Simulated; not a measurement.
# Ni2Ga4, a composed functional: a self-consistent calculation at fixed positions

Program: an electronic-structure code (development build), plane waves with its own PAW datasets. The cell is a known structure type with other elements put in, then strained and with its atoms displaced. It was generated, and needn't be a real material.

## Input

Lengths are in Å, energies in eV and positions fractional. Keys for the starting density, mixing and convergence are left out.

```yaml
crystal:
  lattice:
    - [5.261563, -0.000382, 0.003551]
    - [-0.000382, 5.260337, -0.004241]
    - [0.002355, -0.002813, 3.487548]
  atoms:
    - { symbol: Ni, position: [0.967085, 0.016515, 0.080385] }
    - { symbol: Ni, position: [0.507374, 0.522264, 0.497343] }
    - { symbol: Ga, position: [0.318298, 0.3103, 0.035506] }
    - { symbol: Ga, position: [0.160177, 0.837887, 0.514186] }
    - { symbol: Ga, position: [0.686575, 0.684289, 0.002919] }
    - { symbol: Ga, position: [0.766857, 0.182141, 0.492653] }
kpoints:
  mp_grid: { grid: [2, 2, 4], shift: [0, 0, 0] }
magnetization:
  spin_polarized: false
scf:
  occupations: { method: fermi_dirac, width: 0.149 }
hamiltonian:
  pseudopotentials: { kind: paw }
  xc:
    exchange: pbe
    correlation: pbe
    exx: [{ coeff: 0.304, omega: 0.676 }, { coeff: 0.086 }]
basis:
  ecutwfc: 420
```

## Result

The hybrid ran on the mesh above. Its free energy and density were then corrected to a 4×4×5 mesh, by adding the change that a PBE run showed between the two meshes.

- Free energy: -26807.4166 eV per cell, -4467.9028 eV per atom (its zero depends on the PAW datasets)
- Valence electrons: 88
- k-points at the start of the run: 12
- Spin: not polarised

Electrons near each atom are the smooth valence density's integral over a sphere (radii in Å: Ni 1.38, Ga 1.40). The spheres may overlap, only waves up to 11 Å⁻¹ are summed, and the values aren't ionic charges.

| Atom | Electrons |
|---|---|
| Ni 1 | 18.59 |
| Ni 2 | 18.43 |
| Ga 3 | 12.08 |
| Ga 4 | 12.25 |
| Ga 5 | 12.37 |
| Ga 6 | 12.51 |

Long-wave Fourier components of the smooth valence density, as its integral over the cell times exp(-iG·r), in electrons:

| h k l | d, Å | Re | Im |
|---|---|---|---|
| 1 0 0 | 5.262 | -2.19 | 5.96 |
| 0 1 0 | 5.260 | 1.96 | -0.22 |
| 1 -1 0 | 3.720 | 36.3 | 1.41 |
| 1 1 0 | 3.720 | 35.4 | 2.02 |
| 0 0 1 | 3.487 | -2.05 | -9.36 |
| 0 1 -1 | 2.909 | 13.4 | 2.86 |
| 1 0 1 | 2.909 | 13.1 | -4.22 |
| 1 0 -1 | 2.905 | 11.5 | 5.70 |
| 0 1 1 | 2.905 | 6.64 | -7.74 |
| 2 0 0 | 2.631 | 1.22 | -1.56 |
| 0 2 0 | 2.630 | 3.67 | -5.33 |
| 1 -1 1 | 2.547 | 27.5 | -3.16 |
| 1 1 -1 | 2.544 | -30.5 | 5.18 |
| 1 1 1 | 2.544 | -26.6 | -3.98 |

This state isn't known to be the ground state.
